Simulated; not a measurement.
# Rh4S3Tl2, PBE: a self-consistent calculation at fixed positions

Program: an electronic-structure code (development build), plane waves with its own PAW datasets. The cell is a crystal's, with a point defect. It was generated, and needn't be a real material.

## Input

Lengths are in Å, energies in eV and positions fractional. Keys for the starting density, mixing and convergence are left out.

```yaml
crystal:
  lattice:
    - [-0.086652, 7.884143, 0.073352]
    - [3.992098, -0.043326, -0.016728]
    - [2.002553, 1.887618, -6.598003]
  atoms:
    - { symbol: Rh, position: [0.377735, 0.280245, 0.502724] }
    - { symbol: Rh, position: [0.886317, 0.236757, 0.505833] }
    - { symbol: Rh, position: [0.119374, 0.770723, 0.491954] }
    - { symbol: Rh, position: [0.605654, 0.726569, 0.522088] }
    - { symbol: S, position: [0.203442, 0.372351, 0.275709] }
    - { symbol: S, position: [0.680061, 0.332812, 0.309512] }
    - { symbol: S, position: [0.83123, 0.681838, 0.714674] }
    - { symbol: Tl, position: [0.996061, 0.006972, 0.979922] }
    - { symbol: Tl, position: [0.497206, 0.024713, 0.986724] }
kpoints:
  mp_grid: { grid: [3, 5, 3], shift: [0.0, 0.0, 0.5] }
magnetization:
  spin_polarized: false
scf:
  occupations: { method: fermi_dirac }
  lower_state_search: "off"
hamiltonian:
  pseudopotentials: { kind: paw }
  xc: pbe
total_charge: -1
basis:
  ecutwfc: 420
```

## Result

- Free energy: -51196.1933 eV per cell, -5688.4659 eV per atom (its zero depends on the PAW datasets)
- Energy extrapolated to zero smearing: -51196.0821 eV per cell
- Valence electrons: 113
- k-points at the start of the run: 23
- Spin: not polarised

Electrons near each atom are the smooth valence density's integral over a sphere (radii in Å: Rh 1.40, S 1.32, Tl 1.40). The spheres may overlap, only waves up to 11 Å⁻¹ are summed, and the values aren't ionic charges.

| Atom | Electrons |
|---|---|
| Rh 1 | 16.24 |
| Rh 2 | 16.40 |
| Rh 3 | 16.28 |
| Rh 4 | 16.23 |
| S 5 | 5.41 |
| S 6 | 5.44 |
| S 7 | 5.50 |
| Tl 8 | 11.18 |
| Tl 9 | 11.17 |

Long-wave Fourier components of the smooth valence density, as its integral over the cell times exp(-iG·r), in electrons:

| h k l | d, Å | Re | Im |
|---|---|---|---|
| 1 0 0 | 7.592 | 1.49 | 2.69 |
| 0 0 1 | 6.607 | -42.8 | -0.23 |
| 1 0 1 | 5.821 | -6.31 | 1.33 |
| 1 0 -1 | 4.428 | 5.79 | -0.84 |
| 0 1 1 | 3.829 | 10.9 | 3.23 |
| 0 1 0 | 3.812 | 9.68 | -3.97 |
| 2 0 0 | 3.796 | 16.0 | -0.60 |
| 2 0 1 | 3.757 | 5.29 | 6.23 |
| 1 -1 0 | 3.552 | 6.27 | -1.96 |
| 1 1 1 | 3.498 | -2.54 | -2.24 |
| 1 0 2 | 3.381 | 1.85 | -0.62 |
| 1 -1 -1 | 3.345 | -5.08 | -4.57 |
| 0 0 2 | 3.304 | 52.5 | 1.59 |
| 1 1 0 | 3.278 | 2.66 | 1.20 |

This state isn't known to be the ground state.
